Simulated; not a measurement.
# CsBr, PBE0 with spin-orbit coupling: a self-consistent calculation at fixed positions

Program: an electronic-structure code (development build), plane waves with its own PAW datasets. The cell is a known structure type with other elements put in, then strained and with its atoms displaced. It was generated, and needn't be a real material.

## Input

Lengths are in Å, energies in eV and positions fractional. Keys for the starting density, mixing and convergence are left out.

```yaml
crystal:
  lattice:
    - [4.251975, 0.025597, -0.026156]
    - [0.025597, 4.122594, 0.163006]
    - [-0.026156, 0.163006, 4.305663]
  atoms:
    - { symbol: Cs, position: [0.982237, 0.989555, 0.961427] }
    - { symbol: Br, position: [0.446495, 0.502283, 0.473591] }
kpoints:
  mp_grid: { grid: [3, 3, 3], shift: [0, 0, 0] }
magnetization:
  noncollinear: true
  spin_orbit: true
scf:
  occupations: { method: fermi_dirac, width: 0.0136 }
hamiltonian:
  pseudopotentials: { kind: paw_fr }
  xc: pbe0
basis:
  ecutwfc: 420
```

## Result

The hybrid ran on the mesh above. Its free energy and density were then corrected to a 4×5×4 mesh, by adding the change that a PBE run showed between the two meshes.

- Free energy: -8460.8808 eV per cell, -4230.4404 eV per atom (its zero depends on the PAW datasets)
- Valence electrons: 16
- k-points at the start of the run: 14
- Spin: spinor wavefunctions, with every site's spin moment under 0.01 μB

Electrons near each atom are the smooth valence density's integral over a sphere (radii in Å: Cs 1.40, Br 1.40). The spheres may overlap, only waves up to 11 Å⁻¹ are summed, and the values aren't ionic charges.

| Atom | Electrons |
|---|---|
| Cs 1 | 6.70 |
| Br 2 | 6.13 |

Long-wave Fourier components of the smooth valence density, as its integral over the cell times exp(-iG·r), in electrons:

| h k l | d, Å | Re | Im |
|---|---|---|---|
| 0 0 1 | 4.296 | 0.24 | 0.43 |
| 1 0 0 | 4.252 | 0.55 | -0.99 |
| 0 1 0 | 4.113 | 0.28 | 0.38 |
| 0 1 1 | 3.093 | 6.08 | 1.43 |
| 1 0 -1 | 3.042 | 5.99 | 0.11 |
| 1 0 1 | 3.002 | 5.35 | 2.44 |
| 1 1 0 | 2.975 | 5.60 | 1.43 |
| 1 -1 0 | 2.937 | 5.46 | 1.09 |
| 0 1 -1 | 2.862 | 5.24 | -0.94 |
| 1 1 1 | 2.502 | 0.11 | -0.09 |
| 1 -1 -1 | 2.501 | 0.06 | -0.70 |
| 1 1 -1 | 2.394 | 0.07 | -0.36 |
| 1 -1 1 | 2.355 | 0.18 | -0.30 |
| 0 0 2 | 2.148 | 1.84 | 0.79 |

This state isn't known to be the ground state.
